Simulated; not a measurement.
# Se8Re4, r2SCAN: a self-consistent calculation at fixed positions

Program: an electronic-structure code (development build), plane waves with its own PAW datasets. The cell is disordered. It was generated, and needn't be a real material.

## Input

Lengths are in Å, energies in eV and positions fractional. Keys for the starting density, mixing and convergence are left out.

```yaml
crystal:
  lattice:
    - [7.473987, -0.574841, -0.600639]
    - [2.13996, 5.189807, -1.787665]
    - [0.798072, 3.821538, 5.279785]
  atoms:
    - { symbol: Se, position: [0.010991, 0.48315, 0.139671] }
    - { symbol: Se, position: [0.262696, 0.111876, 0.441467] }
    - { symbol: Se, position: [0.381758, 0.371001, 0.091183] }
    - { symbol: Se, position: [0.721582, 0.399871, 0.98608] }
    - { symbol: Re, position: [0.076569, 0.305212, 0.76882] }
    - { symbol: Re, position: [0.686376, 0.581701, 0.522143] }
    - { symbol: Se, position: [0.308477, 0.589595, 0.564936] }
    - { symbol: Se, position: [0.410366, 0.800595, 0.829213] }
    - { symbol: Re, position: [0.665572, 0.924012, 0.057695] }
    - { symbol: Re, position: [0.054359, 0.926245, 0.198046] }
    - { symbol: Se, position: [0.959317, 0.869916, 0.772719] }
    - { symbol: Se, position: [0.732991, 0.133734, 0.405542] }
kpoints:
  mp_grid: { grid: [3, 4, 3], shift: [0.0, 0.5, 0.0] }
magnetization:
  spin_polarized: false
scf:
  occupations: { method: fermi_dirac }
  lower_state_search: "off"
hamiltonian:
  pseudopotentials: { kind: paw }
  xc: r2scan
basis:
  ecutwfc: 500
```

## Result

- Free energy: -87330.8470 eV per cell, -7277.5706 eV per atom (its zero depends on the PAW datasets)
- Energy extrapolated to zero smearing: -87330.6356 eV per cell
- Valence electrons: 188
- k-points at the start of the run: 18
- Spin: not polarised

Electrons near each atom are the smooth valence density's integral over a sphere (radii in Å: Se 1.40, Re 1.40). The spheres may overlap, only waves up to 11 Å⁻¹ are summed, and the values aren't ionic charges.

| Atom | Electrons |
|---|---|
| Se 1 | 15.01 |
| Se 2 | 14.95 |
| Se 3 | 14.97 |
| Se 4 | 15.03 |
| Re 5 | 13.08 |
| Re 6 | 13.06 |
| Se 7 | 14.94 |
| Se 8 | 14.98 |
| Re 9 | 13.13 |
| Re 10 | 13.13 |
| Se 11 | 14.85 |
| Se 12 | 14.86 |

Long-wave Fourier components of the smooth valence density, as its integral over the cell times exp(-iG·r), in electrons:

| h k l | d, Å | Re | Im |
|---|---|---|---|
| 1 0 0 | 7.096 | 7.36 | -1.28 |
| 0 0 1 | 6.207 | 10.8 | -0.46 |
| 0 1 0 | 5.281 | -5.68 | -2.75 |
| 1 1 0 | 5.125 | 8.46 | -0.96 |
| 1 0 -1 | 4.914 | -2.92 | 13.5 |
| 0 1 1 | 4.884 | -29.3 | -4.80 |
| 1 1 1 | 4.539 | 9.18 | 13.7 |
| 1 0 1 | 4.463 | 11.7 | 10.0 |
| 1 -1 0 | 3.692 | 6.11 | 7.32 |
| 1 -1 -1 | 3.651 | 6.79 | -3.17 |
| 2 0 0 | 3.548 | -13.5 | 1.12 |
| 1 1 -1 | 3.547 | -24.8 | -1.85 |
| 2 1 0 | 3.536 | -8.33 | 14.2 |
| 0 1 -1 | 3.499 | 11.5 | 3.16 |

This state isn't known to be the ground state.
